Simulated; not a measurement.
# S8Cr5K, PBEsol +U: a self-consistent calculation at fixed positions

Program: an electronic-structure code (development build), plane waves with its own PAW datasets. The cell matches entry 1537445 of the Crystallography Open Database, at 1.049 times its volume per atom.

## Input

Lengths are in Å, energies in eV and positions fractional. Keys for the starting density, mixing and convergence are left out.

```yaml
crystal:
  lattice:
    - [9.04168836, 1.75113495, 0.0]
    - [9.04168836, -1.75113495, 0.0]
    - [2.26101139, 0.0, -8.43819453]
  atoms:
    - { symbol: S, position: [0.0849, 0.0849, 0.1769] }
    - { symbol: S, position: [0.9151, 0.9151, 0.8231] }
    - { symbol: S, position: [0.239, 0.239, 0.843] }
    - { symbol: S, position: [0.761, 0.761, 0.157] }
    - { symbol: Cr, position: [0.0, 0.0, 0.0] }
    - { symbol: Cr, position: [0.3428, 0.3428, 0.9783] }
    - { symbol: Cr, position: [0.6572, 0.6572, 0.0217] }
    - { symbol: Cr, position: [0.2945, 0.2945, 0.3372] }
    - { symbol: Cr, position: [0.7055, 0.7055, 0.6628] }
    - { symbol: S, position: [0.5754, 0.5754, 0.8437] }
    - { symbol: S, position: [0.4246, 0.4246, 0.1563] }
    - { symbol: S, position: [0.1685, 0.1685, 0.51] }
    - { symbol: S, position: [0.8315, 0.8315, 0.49] }
    - { symbol: K, position: [0.5, 0.5, 0.5] }
kpoints:
  mp_grid: { grid: [5, 5, 2], shift: [0.5, 0.5, 0.0] }
magnetization:
  spin_polarized: false
scf:
  occupations: { method: fermi_dirac, width: 0.0493 }
  lower_state_search: "off"
hamiltonian:
  pseudopotentials: { kind: paw }
  xc: pbesol
  hubbard:
    projectors: all-electron-ortho-atomic
    sites: [{ species: Cr, l: d, u: 1.93, j: 0.43 }]
basis:
  ecutwfc: 420
```

## Result

- Free energy: -25338.5478 eV per cell, -1809.8963 eV per atom (its zero depends on the PAW datasets)
- Energy extrapolated to zero smearing: -25338.4562 eV per cell
- Valence electrons: 127
- k-points at the start of the run: 18
- Spin: not polarised

Electrons near each atom are the smooth valence density's integral over a sphere (radii in Å: S 1.32, Cr 1.40, K 1.40). The spheres may overlap, only waves up to 11 Å⁻¹ are summed, and the values aren't ionic charges.

| Atom | Electrons |
|---|---|
| S 1 | 5.31 |
| S 2 | 5.31 |
| S 3 | 5.32 |
| S 4 | 5.32 |
| Cr 5 | 13.41 |
| Cr 6 | 13.35 |
| Cr 7 | 13.35 |
| Cr 8 | 13.35 |
| Cr 9 | 13.35 |
| S 10 | 5.36 |
| S 11 | 5.36 |
| S 12 | 5.31 |
| S 13 | 5.31 |
| K 14 | 7.81 |

Eigenvalues of the Hubbard occupation matrices (for one spin):

- Cr 5 3d: 0.36 0.40 0.49 0.53 0.74
- Cr 6 3d: 0.37 0.40 0.46 0.63 0.65
- Cr 7 3d: 0.37 0.40 0.46 0.63 0.65
- Cr 8 3d: 0.36 0.42 0.47 0.56 0.70
- Cr 9 3d: 0.36 0.42 0.47 0.56 0.70

Long-wave Fourier components of the smooth valence density, as its integral over the cell times exp(-iG·r), in electrons:

| h k l | d, Å | Re | Im |
|---|---|---|---|
| 1 1 0 | 8.734 | -16.3 | 0.00 |
| 0 0 1 | 8.438 | 23.3 | 0.00 |
| 1 1 1 | 7.048 | 20.6 | 0.00 |
| 1 1 -1 | 5.409 | 2.62 | 0.00 |
| 2 2 1 | 4.367 | -28.2 | 0.00 |
| 2 2 0 | 4.367 | 9.03 | 0.00 |
| 1 1 2 | 4.255 | -2.94 | 0.00 |
| 0 0 2 | 4.219 | 25.6 | 0.00 |
| 2 2 2 | 3.524 | 16.5 | 0.00 |
| 2 2 -1 | 3.524 | 5.01 | 0.00 |
| 1 1 -2 | 3.464 | 25.9 | 0.00 |
| 0 1 0 | 3.434 | -8.77 | 0.00 |
| 1 0 0 | 3.434 | -8.77 | 0.00 |
| 0 1 1 | 3.239 | -9.55 | 0.00 |

This state isn't known to be the ground state.
